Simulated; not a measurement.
# Tl3Bi3S6, r2SCAN: a self-consistent calculation at fixed positions

Program: an electronic-structure code (development build), plane waves with its own PAW datasets. The cell is a slab in vacuum. It was generated, and needn't be a real material.

## Input

Lengths are in Å, energies in eV and positions fractional. Keys for the starting density, mixing and convergence are left out.

```yaml
crystal:
  lattice:
    - [7.233502, 0.0, 0.0]
    - [-2.390542, 7.443109, 0.0]
    - [0.0, 0.0, 21.23157863]
  atoms:
    - { symbol: Tl, position: [0.764217, 0.485039, 0.40173566] }
    - { symbol: Tl, position: [0.267614, 0.495524, 0.50055393] }
    - { symbol: Tl, position: [0.716902, 0.47499, 0.59682816] }
    - { symbol: Bi, position: [0.26037, 0.008054, 0.40040257] }
    - { symbol: Bi, position: [0.758816, 0.978309, 0.50304406] }
    - { symbol: Bi, position: [0.243498, 0.977597, 0.58715078] }
    - { symbol: S, position: [0.505359, 0.786556, 0.4084812] }
    - { symbol: S, position: [0.993472, 0.781976, 0.49636355] }
    - { symbol: S, position: [0.515258, 0.730543, 0.59965294] }
    - { symbol: S, position: [0.982167, 0.200387, 0.40034706] }
    - { symbol: S, position: [0.458235, 0.180047, 0.50591484] }
    - { symbol: S, position: [0.978897, 0.171144, 0.59464653] }
kpoints:
  mp_grid: { grid: [3, 3, 1], shift: [0.0, 0.5, 0.0] }
magnetization:
  spin_polarized: false
scf:
  occupations: { method: fermi_dirac }
  lower_state_search: "off"
hamiltonian:
  pseudopotentials: { kind: paw }
  xc: r2scan
efield:
  axis: 3
  dipole_correction: true
basis:
  ecutwfc: 500
```

## Result

- Free energy: -77045.0993 eV per cell, -6420.4249 eV per atom (its zero depends on the PAW datasets)
- Energy extrapolated to zero smearing: -77045.0556 eV per cell
- Valence electrons: 120
- k-points at the start of the run: 5
- Spin: not polarised

Electrons near each atom are the smooth valence density's integral over a sphere (radii in Å: Tl 1.40, Bi 1.40, S 1.32). The spheres may overlap, only waves up to 11 Å⁻¹ are summed, and the values aren't ionic charges.

| Atom | Electrons |
|---|---|
| Tl 1 | 11.11 |
| Tl 2 | 11.16 |
| Tl 3 | 11.15 |
| Bi 4 | 12.55 |
| Bi 5 | 12.63 |
| Bi 6 | 12.63 |
| S 7 | 5.15 |
| S 8 | 5.25 |
| S 9 | 5.14 |
| S 10 | 5.12 |
| S 11 | 5.29 |
| S 12 | 5.19 |

Long-wave Fourier components of the smooth valence density, as its integral over the cell times exp(-iG·r), in electrons:

| h k l | d, Å | Re | Im |
|---|---|---|---|
| 0 0 1 | 21.232 | -104 | -0.53 |
| 0 0 2 | 10.616 | 64.5 | 0.06 |
| 0 1 0 | 7.443 | 13.0 | 0.92 |
| 0 0 3 | 7.077 | -18.7 | 1.65 |
| 0 1 1 | 7.024 | -13.0 | -2.30 |
| 0 1 -1 | 7.024 | -10.4 | -0.08 |
| 1 0 0 | 6.887 | -2.01 | -0.98 |
| 1 0 1 | 6.551 | 0.68 | -0.63 |
| 1 0 -1 | 6.551 | 2.77 | 2.85 |
| 0 1 2 | 6.094 | 10.1 | 2.95 |
| 0 1 -2 | 6.094 | 6.61 | 0.70 |
| 1 -1 0 | 6.063 | 4.30 | -12.5 |
| 1 -1 1 | 5.830 | -5.02 | 10.6 |
| 1 -1 -1 | 5.830 | -3.24 | 5.69 |

This state isn't known to be the ground state.
